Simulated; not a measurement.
# H2Se, r2SCAN: a self-consistent calculation at fixed positions

Program: an electronic-structure code (development build), plane waves with its own PAW datasets. The cell is a known structure type with other elements put in, then strained and with its atoms displaced. It was generated, and needn't be a real material.

## Input

Lengths are in Å, energies in eV and positions fractional. Keys for the starting density, mixing and convergence are left out.

```yaml
crystal:
  lattice:
    - [0.025983, 2.814252, 2.83775]
    - [2.888548, -0.06974, 2.933474]
    - [2.977291, 2.998718, -0.158482]
  atoms:
    - { symbol: H, position: [0.146433, 0.330674, 0.271158] }
    - { symbol: H, position: [0.671531, 0.700554, 0.776918] }
    - { symbol: Se, position: [0.941246, 0.072895, 0.964207] }
kpoints:
  mp_grid: { grid: [6, 5, 5], shift: [0.5, 0.5, 0.0] }
magnetization:
  spin_polarized: false
scf:
  occupations: { method: fermi_dirac }
  lower_state_search: "off"
hamiltonian:
  pseudopotentials: { kind: paw }
  xc: r2scan
basis:
  ecutwfc: 500
```

## Result

- Free energy: -5506.2387 eV per cell, -1835.4129 eV per atom (its zero depends on the PAW datasets)
- Energy extrapolated to zero smearing: -5506.2291 eV per cell
- Valence electrons: 18
- k-points at the start of the run: 75
- Spin: not polarised

Electrons near each atom are the smooth valence density's integral over a sphere (radii in Å: H 0.66, Se 1.40). The spheres may overlap, only waves up to 11 Å⁻¹ are summed, and the values aren't ionic charges.

| Atom | Electrons |
|---|---|
| H 1 | 0.40 |
| H 2 | 0.42 |
| Se 3 | 14.56 |

Long-wave Fourier components of the smooth valence density, as the integral over the cell of the density times exp(-iG·r), in electrons:

| h k l | d, Å | Re | Im |
|---|---|---|---|
| 0 0 1 | 3.562 | 11.6 | 2.67 |
| 0 1 0 | 3.421 | 9.97 | -5.15 |
| 1 1 1 | 3.317 | 11.7 | 1.66 |
| 1 0 0 | 3.277 | 10.7 | 4.15 |
| 1 1 0 | 2.956 | 9.73 | -1.49 |
| 1 0 1 | 2.932 | 7.82 | 5.55 |
| 0 1 1 | 2.918 | 9.34 | -2.23 |
| 0 1 -1 | 2.176 | 7.18 | -5.20 |
| 1 1 2 | 2.108 | 8.24 | 2.99 |
| 1 0 -1 | 2.096 | 8.49 | 1.63 |
| 1 2 1 | 2.057 | 8.02 | -2.35 |
| 1 -1 0 | 2.030 | 5.78 | 6.10 |
| 2 1 1 | 1.998 | 7.10 | 4.22 |
| 1 1 -1 | 1.839 | 6.62 | -2.29 |

This state isn't known to be the ground state.
